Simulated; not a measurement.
# Hf8Au4, PBE: a self-consistent calculation at fixed positions

Program: an electronic-structure code (development build), plane waves with its own PAW datasets. The cell is disordered. It was generated, and needn't be a real material.

## Input

Lengths are in Å, energies in eV and positions fractional. Keys for the starting density, mixing and convergence are left out.

```yaml
crystal:
  lattice:
    - [6.144941, -0.057893, -0.104085]
    - [-0.631022, 6.862902, 0.215654]
    - [0.549347, 0.992597, 6.38072]
  atoms:
    - { symbol: Hf, position: [0.02202, 0.265253, 0.959213] }
    - { symbol: Hf, position: [0.09324, 0.549669, 0.556312] }
    - { symbol: Hf, position: [0.468755, 0.471234, 0.283658] }
    - { symbol: Hf, position: [0.11109, 0.683475, 0.082168] }
    - { symbol: Hf, position: [0.886165, 0.931765, 0.745119] }
    - { symbol: Hf, position: [0.592395, 0.264821, 0.696408] }
    - { symbol: Hf, position: [0.409309, 0.848608, 0.693821] }
    - { symbol: Hf, position: [0.182826, 0.085196, 0.359966] }
    - { symbol: Au, position: [0.823877, 0.806147, 0.367836] }
    - { symbol: Au, position: [0.488228, 0.88389, 0.182941] }
    - { symbol: Au, position: [0.738412, 0.168798, 0.319466] }
    - { symbol: Au, position: [0.734756, 0.54846, 0.918066] }
kpoints:
  mp_grid: { grid: [3, 3, 3], shift: [0.0, 0.5, 0.5] }
magnetization:
  spin_polarized: false
scf:
  occupations: { method: fermi_dirac }
  lower_state_search: "off"
hamiltonian:
  pseudopotentials: { kind: paw }
  xc: pbe
basis:
  ecutwfc: 420
```

## Result

- Free energy: -178364.9941 eV per cell, -14863.7495 eV per atom (its zero depends on the PAW datasets)
- Energy extrapolated to zero smearing: -178364.7830 eV per cell
- Valence electrons: 284
- k-points at the start of the run: 14
- Spin: not polarised

Electrons near each atom are the smooth valence density's integral over a sphere (radii in Å: Hf 1.40, Au 1.40). The spheres may overlap, only waves up to 11 Å⁻¹ are summed, and the values aren't ionic charges.

| Atom | Electrons |
|---|---|
| Hf 1 | 24.00 |
| Hf 2 | 23.94 |
| Hf 3 | 24.03 |
| Hf 4 | 24.05 |
| Hf 5 | 24.09 |
| Hf 6 | 23.91 |
| Hf 7 | 23.97 |
| Hf 8 | 24.05 |
| Au 9 | 18.21 |
| Au 10 | 18.06 |
| Au 11 | 18.10 |
| Au 12 | 18.09 |

Long-wave Fourier components of the smooth valence density, as its integral over the cell times exp(-iG·r), in electrons:

| h k l | d, Å | Re | Im |
|---|---|---|---|
| 0 1 0 | 6.743 | 6.46 | 12.2 |
| 0 0 1 | 6.356 | -12.3 | -5.87 |
| 1 0 0 | 6.092 | 13.4 | 5.79 |
| 0 1 1 | 5.118 | -16.4 | 7.28 |
| 1 -1 0 | 4.804 | -14.5 | 0.97 |
| 1 0 1 | 4.601 | -3.17 | 15.3 |
| 1 1 0 | 4.282 | 14.6 | 11.3 |
| 0 1 -1 | 4.252 | -17.0 | -1.58 |
| 1 0 -1 | 4.220 | 36.0 | -2.12 |
| 1 -1 -1 | 3.954 | -9.07 | 30.8 |
| 1 1 1 | 3.884 | -0.70 | -32.4 |
| 1 -1 1 | 3.722 | -3.77 | -14.7 |
| 0 2 0 | 3.372 | -5.93 | 7.02 |
| 1 1 -1 | 3.291 | 1.94 | -26.2 |

This state isn't known to be the ground state.
